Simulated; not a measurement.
# La2ZnMoO6, r2SCAN: a self-consistent calculation at fixed positions

Program: an electronic-structure code (development build), plane waves with its own PAW datasets. The cell is a known structure type with other elements put in, at an estimated volume. It was generated, and needn't be a real material.

## Input

Lengths are in Å, energies in eV and positions fractional. Keys for the starting density, mixing and convergence are left out.

```yaml
crystal:
  lattice:
    - [0.0, 5.651384, 0.0]
    - [5.651384, 0.0, 0.0]
    - [2.825692, 2.825692, -4.039347]
  atoms:
    - { symbol: La, position: [0.75, 0.25, 0.5] }
    - { symbol: La, position: [0.25, 0.75, 0.5] }
    - { symbol: Zn, position: [0.0, 0.0, 0.0] }
    - { symbol: Mo, position: [0.5, 0.5, 0.0] }
    - { symbol: O, position: [0.26114, 0.26114, 0.47772] }
    - { symbol: O, position: [0.73886, 0.73886, 0.52228] }
    - { symbol: O, position: [0.29333, 0.22558, 0.0] }
    - { symbol: O, position: [0.22558, 0.70667, 0.0] }
    - { symbol: O, position: [0.70667, 0.77442, 0.0] }
    - { symbol: O, position: [0.77442, 0.29333, 0.0] }
kpoints:
  mp_grid: { grid: [4, 4, 5], shift: [0.5, 0.5, 0.0] }
magnetization:
  spin_polarized: false
scf:
  occupations: { method: fermi_dirac, width: 0.0234 }
  lower_state_search: "off"
hamiltonian:
  pseudopotentials: { kind: paw }
  xc: r2scan
basis:
  ecutwfc: 500
```

## Result

- Free energy: -24244.9671 eV per cell, -2424.4967 eV per atom (its zero depends on the PAW datasets)
- Energy extrapolated to zero smearing: -24244.9578 eV per cell
- Valence electrons: 84
- k-points at the start of the run: 40
- Spin: not polarised

Electrons near each atom are the smooth valence density's integral over a sphere (radii in Å: La 1.40, Zn 1.40, Mo 1.40, O 0.95). The spheres may overlap, only waves up to 11 Å⁻¹ are summed, and the values aren't ionic charges.

| Atom | Electrons |
|---|---|
| La 1 | 8.04 |
| La 2 | 8.04 |
| Zn 3 | 11.60 |
| Mo 4 | 13.80 |
| O 5 | 5.76 |
| O 6 | 5.76 |
| O 7 | 5.77 |
| O 8 | 5.76 |
| O 9 | 5.77 |
| O 10 | 5.76 |

Long-wave Fourier components of the smooth valence density, as its integral over the cell times exp(-iG·r), in electrons:

| h k l | d, Å | Re | Im |
|---|---|---|---|
| 0 1 0 | 4.631 | -2.42 | 0.00 |
| 0 1 1 | 4.631 | -2.42 | 0.00 |
| 1 0 0 | 4.631 | -2.42 | 0.00 |
| 1 0 1 | 4.631 | -2.42 | 0.00 |
| 0 0 1 | 4.039 | 18.0 | 0.00 |
| 1 1 1 | 3.996 | 17.0 | 0.00 |
| 1 -1 0 | 3.996 | 17.0 | 0.00 |
| 1 1 0 | 2.841 | 13.2 | 0.00 |
| 1 1 2 | 2.841 | 13.2 | 0.00 |
| 1 -1 1 | 2.841 | 13.2 | 0.00 |
| 1 -1 -1 | 2.841 | 13.2 | 0.00 |
| 0 2 1 | 2.826 | 15.5 | 0.00 |
| 2 0 1 | 2.826 | 15.5 | 0.00 |
| 0 1 2 | 2.431 | 2.23 | 0.00 |

This state isn't known to be the ground state.
